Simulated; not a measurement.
# ErBRh3, PBE: a self-consistent calculation at fixed positions

Program: an electronic-structure code (development build), plane waves with its own PAW datasets. The cell matches entry 1511104 of the Crystallography Open Database, at 1.038 times its volume per atom.

## Input

Lengths are in Å, energies in eV and positions fractional. Keys for the starting density, mixing and convergence are left out.

```yaml
crystal:
  lattice:
    - [4.206419, 0.0, 0.0]
    - [0.0, 4.206419, 0.0]
    - [0.0, 0.0, 4.206419]
  atoms:
    - { symbol: Er, position: [0.0, 0.0, 0.0] }
    - { symbol: B, position: [0.5, 0.5, 0.5] }
    - { symbol: Rh, position: [0.0, 0.5, 0.5] }
    - { symbol: Rh, position: [0.5, 0.0, 0.5] }
    - { symbol: Rh, position: [0.5, 0.5, 0.0] }
kpoints:
  mp_grid: { grid: [4, 4, 4], shift: [0.0, 0.0, 0.0] }
magnetization:
  spin_polarized: false
scf:
  occupations: { method: fermi_dirac }
  lower_state_search: "off"
hamiltonian:
  pseudopotentials: { kind: paw }
  xc: pbe
basis:
  ecutwfc: 420
```

## Result

- Free energy: -31453.7788 eV per cell, -6290.7558 eV per atom (its zero depends on the PAW datasets)
- Energy extrapolated to zero smearing: -31453.4181 eV per cell
- Valence electrons: 76
- k-points at the start of the run: 10
- Spin: not polarised

Electrons near each atom are the smooth valence density's integral over a sphere (radii in Å: Er 1.40, B 1.15, Rh 1.40). The spheres may overlap, only waves up to 11 Å⁻¹ are summed, and the values aren't ionic charges.

| Atom | Electrons |
|---|---|
| Er 1 | 20.09 |
| B 2 | 3.38 |
| Rh 3 | 16.41 |
| Rh 4 | 16.41 |
| Rh 5 | 16.41 |

Long-wave Fourier components of the smooth valence density, as its integral over the cell times exp(-iG·r), in electrons:

| h k l | d, Å | Re | Im |
|---|---|---|---|
| 0 0 1 | 4.206 | 2.07 | 0.00 |
| 0 1 0 | 4.206 | 2.07 | 0.00 |
| 1 0 0 | 4.206 | 2.07 | 0.00 |
| 0 1 1 | 2.974 | 5.12 | 0.00 |
| 0 1 -1 | 2.974 | 5.12 | 0.00 |
| 1 0 1 | 2.974 | 5.12 | 0.00 |
| 1 0 -1 | 2.974 | 5.12 | 0.00 |
| 1 1 0 | 2.974 | 5.12 | 0.00 |
| 1 -1 0 | 2.974 | 5.12 | 0.00 |
| 1 1 1 | 2.429 | 37.4 | 0.00 |
| 1 1 -1 | 2.429 | 37.4 | 0.00 |
| 1 -1 1 | 2.429 | 37.4 | 0.00 |
| 1 -1 -1 | 2.429 | 37.4 | 0.00 |
| 0 0 2 | 2.103 | 32.9 | 0.00 |

This state isn't known to be the ground state.
